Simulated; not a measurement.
# Pd2H8Rb4, PBE: a self-consistent calculation at fixed positions

Program: an electronic-structure code (development build), plane waves with its own PAW datasets. The cell is strained, with displaced atoms. It was generated, and needn't be a real material.

## Input

Lengths are in Å, energies in eV and positions fractional. Keys for the starting density, mixing and convergence are left out.

```yaml
crystal:
  lattice:
    - [5.905294, -0.018489, 0.009648]
    - [-0.018489, 5.842625, -0.005635]
    - [0.014065, -0.008215, 8.722358]
  atoms:
    - { symbol: Pd, position: [0.012698, 0.990668, 0.008575] }
    - { symbol: Pd, position: [0.497117, 0.502223, 0.504466] }
    - { symbol: H, position: [0.187683, 0.205989, 0.985871] }
    - { symbol: H, position: [0.291724, 0.686958, 0.492998] }
    - { symbol: H, position: [0.820642, 0.790183, 0.989749] }
    - { symbol: H, position: [0.711786, 0.275659, 0.500305] }
    - { symbol: H, position: [0.990714, 0.044331, 0.208234] }
    - { symbol: H, position: [0.510493, 0.506666, 0.70097] }
    - { symbol: H, position: [0.499023, 0.494247, 0.310196] }
    - { symbol: H, position: [0.995558, 0.001816, 0.818398] }
    - { symbol: Rb, position: [0.990492, 0.492597, 0.256704] }
    - { symbol: Rb, position: [0.009564, 0.511569, 0.748518] }
    - { symbol: Rb, position: [0.526766, 0.99408, 0.271037] }
    - { symbol: Rb, position: [0.48149, 0.967343, 0.749734] }
kpoints:
  mp_grid: { grid: [3, 3, 2], shift: [0.0, 0.0, 0.0] }
magnetization:
  spin_polarized: false
scf:
  occupations: { method: fermi_dirac }
  lower_state_search: "off"
hamiltonian:
  pseudopotentials: { kind: paw }
  xc: pbe
basis:
  ecutwfc: 420
```

## Result

- Free energy: -27145.5361 eV per cell, -1938.9669 eV per atom (its zero depends on the PAW datasets)
- Energy extrapolated to zero smearing: -27145.5361 eV per cell
- Valence electrons: 80
- k-points at the start of the run: 10
- Spin: not polarised

Electrons near each atom are the smooth valence density's integral over a sphere (radii in Å: Pd 1.40, H 0.66, Rb 1.40). The spheres may overlap, only waves up to 11 Å⁻¹ are summed, and the values aren't ionic charges.

| Atom | Electrons |
|---|---|
| Pd 1 | 17.60 |
| Pd 2 | 17.51 |
| H 3 | 0.68 |
| H 4 | 0.68 |
| H 5 | 0.68 |
| H 6 | 0.62 |
| H 7 | 0.64 |
| H 8 | 0.66 |
| H 9 | 0.66 |
| H 10 | 0.67 |
| Rb 11 | 7.46 |
| Rb 12 | 7.46 |
| Rb 13 | 7.46 |
| Rb 14 | 7.46 |

Long-wave Fourier components of the smooth valence density, as its integral over the cell times exp(-iG·r), in electrons:

| h k l | d, Å | Re | Im |
|---|---|---|---|
| 0 0 1 | 8.722 | -1.46 | -0.32 |
| 1 0 0 | 5.905 | 0.40 | -1.07 |
| 0 1 0 | 5.843 | -0.22 | 2.68 |
| 1 0 1 | 4.897 | 35.8 | -2.51 |
| 1 0 -1 | 4.883 | 30.9 | 0.28 |
| 0 1 -1 | 4.858 | 34.0 | 2.02 |
| 0 1 1 | 4.850 | 30.0 | -0.68 |
| 0 0 2 | 4.361 | 6.03 | 0.22 |
| 1 -1 0 | 4.166 | 9.15 | 0.45 |
| 1 1 0 | 4.140 | 9.74 | -1.18 |
| 1 -1 1 | 3.765 | 4.83 | -2.98 |
| 1 -1 -1 | 3.754 | 3.32 | -2.29 |
| 1 1 1 | 3.742 | -1.15 | -0.86 |
| 1 1 -1 | 3.739 | -3.20 | -0.28 |

This state isn't known to be the ground state.
